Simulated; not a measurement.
# Mn2P2Rb2, a composed functional: a self-consistent calculation at fixed positions

Program: an electronic-structure code (development build), plane waves with its own PAW datasets. The cell matches entry 1521903 of the Crystallography Open Database, at 1.046 times its volume per atom.

## Input

Lengths are in Å, energies in eV and positions fractional. Keys for the starting density, mixing and convergence are left out.

```yaml
crystal:
  lattice:
    - [4.330274, 0.0, 0.0]
    - [0.0, 4.330274, 0.0]
    - [0.0, 0.0, 8.074854]
  atoms:
    - { symbol: Mn, position: [0.0, 0.0, 0.0] }
    - { symbol: Mn, position: [0.5, 0.5, 0.0] }
    - { symbol: P, position: [0.0, 0.5, 0.1764] }
    - { symbol: P, position: [0.5, 0.0, 0.8236] }
    - { symbol: Rb, position: [0.0, 0.5, 0.6414] }
    - { symbol: Rb, position: [0.5, 0.0, 0.3586] }
kpoints:
  mp_grid: { grid: [4, 4, 3], shift: [0.5, 0.5, 0.0] }
magnetization:
  spin_polarized: false
scf:
  occupations: { method: fermi_dirac }
  lower_state_search: "off"
hamiltonian:
  pseudopotentials: { kind: paw }
  xc: { exchange: rpw86, correlation: vwn5 }
basis:
  ecutwfc: 420
```

## Result

- Free energy: -16161.8050 eV per cell, -2693.6342 eV per atom (its zero depends on the PAW datasets)
- Energy extrapolated to zero smearing: -16161.6507 eV per cell
- Valence electrons: 58
- k-points at the start of the run: 6
- Spin: not polarised

Electrons near each atom are the smooth valence density's integral over a sphere (radii in Å: Mn 1.40, P 1.39, Rb 1.40). The spheres may overlap, only waves up to 11 Å⁻¹ are summed, and the values aren't ionic charges.

| Atom | Electrons |
|---|---|
| Mn 1 | 14.21 |
| Mn 2 | 14.21 |
| P 3 | 4.47 |
| P 4 | 4.47 |
| Rb 5 | 7.49 |
| Rb 6 | 7.49 |

Long-wave Fourier components of the smooth valence density, as its integral over the cell times exp(-iG·r), in electrons:

| h k l | d, Å | Re | Im |
|---|---|---|---|
| 0 0 1 | 8.075 | 22.5 | 0.00 |
| 0 0 2 | 4.037 | 18.0 | 0.00 |
| 0 1 1 | 3.816 | 0.00 | -3.26 |
| 0 1 -1 | 3.816 | 0.00 | 3.26 |
| 1 0 1 | 3.816 | 0.00 | 3.26 |
| 1 0 -1 | 3.816 | 0.00 | -3.26 |
| 1 1 0 | 3.062 | 8.62 | 0.00 |
| 1 -1 0 | 3.062 | 8.62 | 0.00 |
| 0 1 2 | 2.953 | 0.00 | 10.7 |
| 0 1 -2 | 2.953 | 0.00 | -10.7 |
| 1 0 2 | 2.953 | 0.00 | -10.7 |
| 1 0 -2 | 2.953 | 0.00 | 10.7 |
| 1 1 1 | 2.863 | 23.9 | 0.00 |
| 1 1 -1 | 2.863 | 23.9 | 0.00 |

This state isn't known to be the ground state.
